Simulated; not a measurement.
# Ta, a composed functional: a self-consistent calculation at fixed positions

Program: an electronic-structure code (development build), plane waves with its own PAW datasets. The system is an isolated atom, molecule or cluster in a periodic box.

## Input

Lengths are in Å, energies in eV and positions fractional. Keys for the starting density, mixing and convergence are left out.

```yaml
crystal:
  lattice:
    - [9.171781, 0.0, 0.0]
    - [0.0, 9.893319, 0.0]
    - [0.0, 0.0, 9.3444]
  atoms:
    - { symbol: Ta, position: [0.5, 0.5, 0.5], spin: 3.0 }
kpoints:
  mp_grid: { grid: [1, 1, 1], shift: [0.0, 0.0, 0.0] }
magnetization:
  spin_polarized: true
scf:
  occupations: { method: fermi_dirac }
hamiltonian:
  pseudopotentials: { kind: paw }
  xc: { exchange: rpbe, correlation: pbe }
basis:
  ecutwfc: 420
```

## Result

- Free energy: -9937.3372 eV per cell, -9937.3372 eV per atom (its zero depends on the PAW datasets)
- Energy extrapolated to zero smearing: -9937.3042 eV per cell
- Valence electrons: 13
- k-points at the start of the run: 1 (the crystal's symmetry wasn't imposed)
- Spin: collinear
- Total spin moment of the cell: about 3.0 μB

Electrons near each atom are the smooth valence density's integral over a sphere (radii in Å: Ta 1.40). The spheres may overlap, only waves up to 11 Å⁻¹ are summed, and the values aren't ionic charges. The spin moments are the program's own, from other spheres that don't overlap.

| Atom | Electrons | Spin moment, μB |
|---|---|---|
| Ta 1 | 10.72 | 3.01 |

Long-wave Fourier components of the smooth valence density, as its integral over the cell times exp(-iG·r), in electrons:

| h k l | d, Å | Re | Im |
|---|---|---|---|
| 0 1 0 | 9.893 | -12.0 | 0.00 |
| 0 0 1 | 9.344 | -11.9 | 0.00 |
| 1 0 0 | 9.172 | -11.8 | 0.00 |
| 0 1 1 | 6.793 | 11.0 | 0.00 |
| 0 1 -1 | 6.793 | 11.0 | 0.00 |
| 1 1 0 | 6.726 | 11.0 | 0.00 |
| 1 -1 0 | 6.726 | 11.0 | 0.00 |
| 1 0 1 | 6.546 | 10.9 | 0.00 |
| 1 0 -1 | 6.546 | 10.9 | 0.00 |
| 1 1 1 | 5.459 | -10.1 | 0.00 |
| 1 1 -1 | 5.459 | -10.1 | 0.00 |
| 1 -1 1 | 5.459 | -10.1 | 0.00 |
| 1 -1 -1 | 5.459 | -10.1 | 0.00 |
| 0 2 0 | 4.947 | 9.68 | 0.00 |

This state isn't known to be the ground state.
